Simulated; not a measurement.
# CdBr2, PBEsol: a self-consistent calculation at fixed positions

Program: an electronic-structure code (development build), plane waves with its own PAW datasets. The cell is a crystal's, with a point defect. It was generated, and needn't be a real material.

## Input

Lengths are in Å, energies in eV and positions fractional. Keys for the starting density, mixing and convergence are left out.

```yaml
crystal:
  lattice:
    - [0.021808, 4.578491, -0.059043]
    - [4.469062, 0.021808, -0.010469]
    - [2.258188, 2.372075, -5.650472]
  atoms:
    - { symbol: Cd, position: [0.822369, 0.838583, 0.278104] }
    - { symbol: Br, position: [0.390631, 0.319663, 0.282448] }
    - { symbol: Br, position: [0.657939, 0.569667, 0.730564] }
kpoints:
  mp_grid: { grid: [4, 4, 3], shift: [0.5, 0.0, 0.0] }
magnetization:
  spin_polarized: false
scf:
  occupations: { method: fermi_dirac }
  lower_state_search: "off"
hamiltonian:
  pseudopotentials: { kind: paw }
  xc: pbesol
basis:
  ecutwfc: 420
```

## Result

- Free energy: -13657.8575 eV per cell, -4552.6192 eV per atom (its zero depends on the PAW datasets)
- Energy extrapolated to zero smearing: -13657.8565 eV per cell
- Valence electrons: 34
- k-points at the start of the run: 24
- Spin: not polarised

Electrons near each atom are the smooth valence density's integral over a sphere (radii in Å: Cd 1.40, Br 1.40). The spheres may overlap, only waves up to 11 Å⁻¹ are summed, and the values aren't ionic charges.

| Atom | Electrons |
|---|---|
| Cd 1 | 18.46 |
| Br 2 | 5.95 |
| Br 3 | 5.99 |

Long-wave Fourier components of the smooth valence density, as its integral over the cell times exp(-iG·r), in electrons:

| h k l | d, Å | Re | Im |
|---|---|---|---|
| 0 0 1 | 5.614 | -4.98 | -16.9 |
| 1 0 1 | 4.277 | 7.30 | -8.35 |
| 1 0 0 | 4.201 | 1.00 | 15.2 |
| 0 1 1 | 4.158 | 6.79 | -12.2 |
| 0 1 0 | 4.146 | 2.43 | 11.3 |
| 1 1 1 | 3.213 | 19.2 | 6.18 |
| 1 -1 0 | 3.182 | 19.3 | -1.58 |
| 1 0 2 | 2.935 | -4.97 | -10.2 |
| 0 1 2 | 2.876 | -5.87 | -6.71 |
| 0 1 -1 | 2.863 | -8.22 | 6.35 |
| 1 0 -1 | 2.862 | -8.28 | 2.98 |
| 1 1 2 | 2.814 | 1.23 | -12.8 |
| 0 0 2 | 2.807 | -16.8 | 4.78 |
| 1 -1 1 | 2.786 | -1.51 | -12.4 |

This state isn't known to be the ground state.
